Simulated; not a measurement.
# Ge9K3, r2SCAN with spin-orbit coupling: a self-consistent calculation at fixed positions

Program: an electronic-structure code (development build), plane waves with its own PAW datasets. The cell is a known structure type with other elements put in, then strained and with its atoms displaced. It was generated, and needn't be a real material.

## Input

Lengths are in Å, energies in eV and positions fractional. Keys for the starting density, mixing and convergence are left out.

```yaml
crystal:
  lattice:
    - [0.089543, 6.270181, 0.133781]
    - [6.383445, 0.089543, -0.052724]
    - [3.298636, 3.022183, -7.577286]
  atoms:
    - { symbol: Ge, position: [0.385886, 0.675415, 0.22533] }
    - { symbol: Ge, position: [0.301977, 0.596006, 0.787386] }
    - { symbol: Ge, position: [0.387503, 0.111527, 0.21948] }
    - { symbol: Ge, position: [0.914438, 0.607249, 0.786883] }
    - { symbol: Ge, position: [0.224184, 0.441049, 0.548239] }
    - { symbol: Ge, position: [0.588054, 0.770363, 0.436546] }
    - { symbol: Ge, position: [0.209736, 0.032705, 0.554622] }
    - { symbol: Ge, position: [0.992591, 0.801673, 0.441062] }
    - { symbol: K, position: [0.867385, 0.364593, 0.273199] }
    - { symbol: K, position: [0.633124, 0.135119, 0.735231] }
    - { symbol: K, position: [0.011437, 0.989618, 0.989828] }
    - { symbol: Ge, position: [0.493545, 0.497702, 0.022008] }
kpoints:
  mp_grid: { grid: [3, 3, 3], shift: [0.0, 0.5, 0.5] }
magnetization:
  noncollinear: true
  spin_orbit: true
scf:
  occupations: { method: fermi_dirac }
hamiltonian:
  pseudopotentials: { kind: paw_fr }
  xc: r2scan
basis:
  ecutwfc: 500
```

## Result

- Free energy: -43325.1182 eV per cell, -3610.4265 eV per atom (its zero depends on the PAW datasets)
- Energy extrapolated to zero smearing: -43325.0442 eV per cell
- Valence electrons: 153
- k-points at the start of the run: 14
- Spin: spinor wavefunctions, with every site's spin moment under 0.01 μB

Electrons near each atom are the smooth valence density's integral over a sphere (radii in Å: Ge 1.40, K 1.40). The spheres may overlap, only waves up to 11 Å⁻¹ are summed, and the values aren't ionic charges.

| Atom | Electrons |
|---|---|
| Ge 1 | 12.99 |
| Ge 2 | 12.87 |
| Ge 3 | 12.93 |
| Ge 4 | 12.88 |
| Ge 5 | 12.91 |
| Ge 6 | 12.78 |
| Ge 7 | 12.87 |
| Ge 8 | 12.90 |
| K 9 | 7.86 |
| K 10 | 7.84 |
| K 11 | 7.84 |
| Ge 12 | 13.06 |

Long-wave Fourier components of the smooth valence density, as its integral over the cell times exp(-iG·r), in electrons:

| h k l | d, Å | Re | Im |
|---|---|---|---|
| 0 0 1 | 7.612 | -19.5 | -3.07 |
| 0 1 1 | 5.921 | -14.2 | -23.3 |
| 1 0 0 | 5.881 | -10.4 | -29.1 |
| 0 1 0 | 5.849 | -15.1 | 24.3 |
| 1 0 1 | 5.708 | -14.1 | 28.8 |
| 1 1 1 | 4.536 | 1.72 | -0.94 |
| 1 -1 0 | 4.407 | 9.59 | 0.24 |
| 1 0 -1 | 4.027 | -12.3 | -8.24 |
| 0 1 2 | 4.006 | -12.4 | -0.45 |
| 0 1 -1 | 3.939 | -12.8 | 2.68 |
| 1 1 0 | 3.928 | 6.54 | 4.89 |
| 1 -1 -1 | 3.885 | 1.10 | 2.72 |
| 1 1 2 | 3.865 | 6.20 | -3.75 |
| 1 0 2 | 3.864 | -9.64 | 7.45 |

This state isn't known to be the ground state.
